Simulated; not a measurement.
# BaSnAg2Se4, r2SCAN: a self-consistent calculation at fixed positions

Program: an electronic-structure code (development build), plane waves with its own PAW datasets. The cell is disordered. It was generated, and needn't be a real material.

## Input

Lengths are in Å, energies in eV and positions fractional. Keys for the starting density, mixing and convergence are left out.

```yaml
crystal:
  lattice:
    - [7.278028, 0.820123, 0.320082]
    - [-1.245759, 5.640138, -0.268074]
    - [1.463675, -0.743917, 6.007125]
  atoms:
    - { symbol: Ba, position: [0.008677, 0.463633, 0.498164] }
    - { symbol: Sn, position: [0.340205, 0.905528, 0.700925] }
    - { symbol: Ag, position: [0.603252, 0.224208, 0.223913] }
    - { symbol: Ag, position: [0.284804, 0.444571, 0.911167] }
    - { symbol: Se, position: [0.105277, 0.901875, 0.166885] }
    - { symbol: Se, position: [0.747184, 0.925649, 0.483741] }
    - { symbol: Se, position: [0.939772, 0.044472, 0.846877] }
    - { symbol: Se, position: [0.660153, 0.653849, 0.002011] }
kpoints:
  mp_grid: { grid: [3, 3, 3], shift: [0.0, 0.5, 0.0] }
magnetization:
  spin_polarized: false
scf:
  occupations: { method: fermi_dirac }
  lower_state_search: "off"
hamiltonian:
  pseudopotentials: { kind: paw }
  xc: r2scan
basis:
  ecutwfc: 500
```

## Result

- Free energy: -49124.8045 eV per cell, -6140.6006 eV per atom (its zero depends on the PAW datasets)
- Energy extrapolated to zero smearing: -49124.7490 eV per cell
- Valence electrons: 126
- k-points at the start of the run: 14
- Spin: not polarised

Electrons near each atom are the smooth valence density's integral over a sphere (radii in Å: Ba 1.40, Sn 1.40, Ag 1.40, Se 1.40). The spheres may overlap, only waves up to 11 Å⁻¹ are summed, and the values aren't ionic charges.

| Atom | Electrons |
|---|---|
| Ba 1 | 7.29 |
| Sn 2 | 12.00 |
| Ag 3 | 17.78 |
| Ag 4 | 17.85 |
| Se 5 | 14.85 |
| Se 6 | 14.80 |
| Se 7 | 14.77 |
| Se 8 | 14.76 |

Long-wave Fourier components of the smooth valence density, as the integral over the cell of the density times exp(-iG·r), in electrons:

| h k l | d, Å | Re | Im |
|---|---|---|---|
| 1 0 0 | 7.064 | 0.61 | 6.36 |
| 0 0 1 | 5.898 | 21.9 | 1.15 |
| 0 1 0 | 5.643 | 19.6 | 5.17 |
| 1 0 1 | 5.202 | 13.0 | -5.69 |
| 0 1 -1 | 4.535 | -8.23 | 1.18 |
| 1 -1 0 | 4.531 | 15.2 | 6.55 |
| 1 -1 1 | 4.299 | -0.99 | 5.88 |
| 1 1 0 | 4.296 | 15.0 | 17.6 |
| 1 0 -1 | 4.062 | -18.6 | -17.2 |
| 0 1 1 | 3.735 | -22.0 | -2.91 |
| 2 0 0 | 3.532 | -13.9 | -14.5 |
| 1 1 1 | 3.479 | 29.9 | -10.9 |
| 1 1 -1 | 3.466 | 4.19 | 3.25 |
| 2 0 1 | 3.425 | -40.6 | -18.7 |

This state isn't known to be the ground state.
